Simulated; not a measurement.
# CdO2Br2, r2SCAN with spin-orbit coupling: a self-consistent calculation at fixed positions

Program: an electronic-structure code (development build), plane waves with its own PAW datasets. The cell is a known structure type with other elements put in, then strained and with its atoms displaced. It was generated, and needn't be a real material.

## Input

Lengths are in Å, energies in eV and positions fractional. Keys for the starting density, mixing and convergence are left out.

```yaml
crystal:
  lattice:
    - [4.255224, 4.287406, -0.013017]
    - [4.252701, -4.284884, -0.002927]
    - [0.007702, 0.004874, -4.118217]
  atoms:
    - { symbol: Cd, position: [0.011295, 0.007433, 0.001095] }
    - { symbol: O, position: [0.247147, 0.747099, 0.00604] }
    - { symbol: O, position: [0.744913, 0.25259, 0.998894] }
    - { symbol: Br, position: [0.233072, 0.230748, 0.503942] }
    - { symbol: Br, position: [0.760704, 0.766452, 0.495727] }
kpoints:
  mp_grid: { grid: [3, 3, 5], shift: [0.0, 0.0, 0.5] }
magnetization:
  noncollinear: true
  spin_orbit: true
scf:
  occupations: { method: fermi_dirac, width: 0.011 }
hamiltonian:
  pseudopotentials: { kind: paw_fr }
  xc: r2scan
basis:
  ecutwfc: 500
```

## Result

- Free energy: -14965.9639 eV per cell, -2993.1928 eV per atom (its zero depends on the PAW datasets)
- Energy extrapolated to zero smearing: -14965.9582 eV per cell
- Valence electrons: 46
- k-points at the start of the run: 23
- Spin: spinor wavefunctions, with every site's spin moment under 0.01 μB

Electrons near each atom are the smooth valence density's integral over a sphere (radii in Å: Cd 1.40, O 0.95, Br 1.40). The spheres may overlap, only waves up to 11 Å⁻¹ are summed, and the values aren't ionic charges.

| Atom | Electrons |
|---|---|
| Cd 1 | 18.61 |
| O 2 | 5.24 |
| O 3 | 5.22 |
| Br 4 | 5.86 |
| Br 5 | 5.80 |

Long-wave Fourier components of the smooth valence density, as its integral over the cell times exp(-iG·r), in electrons:

| h k l | d, Å | Re | Im |
|---|---|---|---|
| 1 0 0 | 6.040 | 18.5 | -1.24 |
| 0 1 0 | 6.037 | 18.7 | -0.81 |
| 1 -1 0 | 4.286 | 14.4 | -0.54 |
| 1 1 0 | 4.254 | 17.5 | -1.86 |
| 0 0 1 | 4.118 | 17.3 | -0.28 |
| 1 0 1 | 3.409 | 13.6 | -1.12 |
| 0 1 1 | 3.404 | 13.8 | -0.75 |
| 0 1 -1 | 3.400 | 13.0 | -0.56 |
| 1 0 -1 | 3.396 | 13.7 | -0.91 |
| 2 0 0 | 3.020 | -0.87 | -2.57 |
| 0 2 0 | 3.018 | -0.74 | -1.39 |
| 1 -1 1 | 2.973 | -0.74 | -0.55 |
| 1 -1 -1 | 2.966 | -0.73 | -0.62 |
| 1 1 1 | 2.964 | 27.1 | -1.41 |

A later search on this cell and these settings reached a state 495 meV per atom lower, so the state above isn't the ground state.
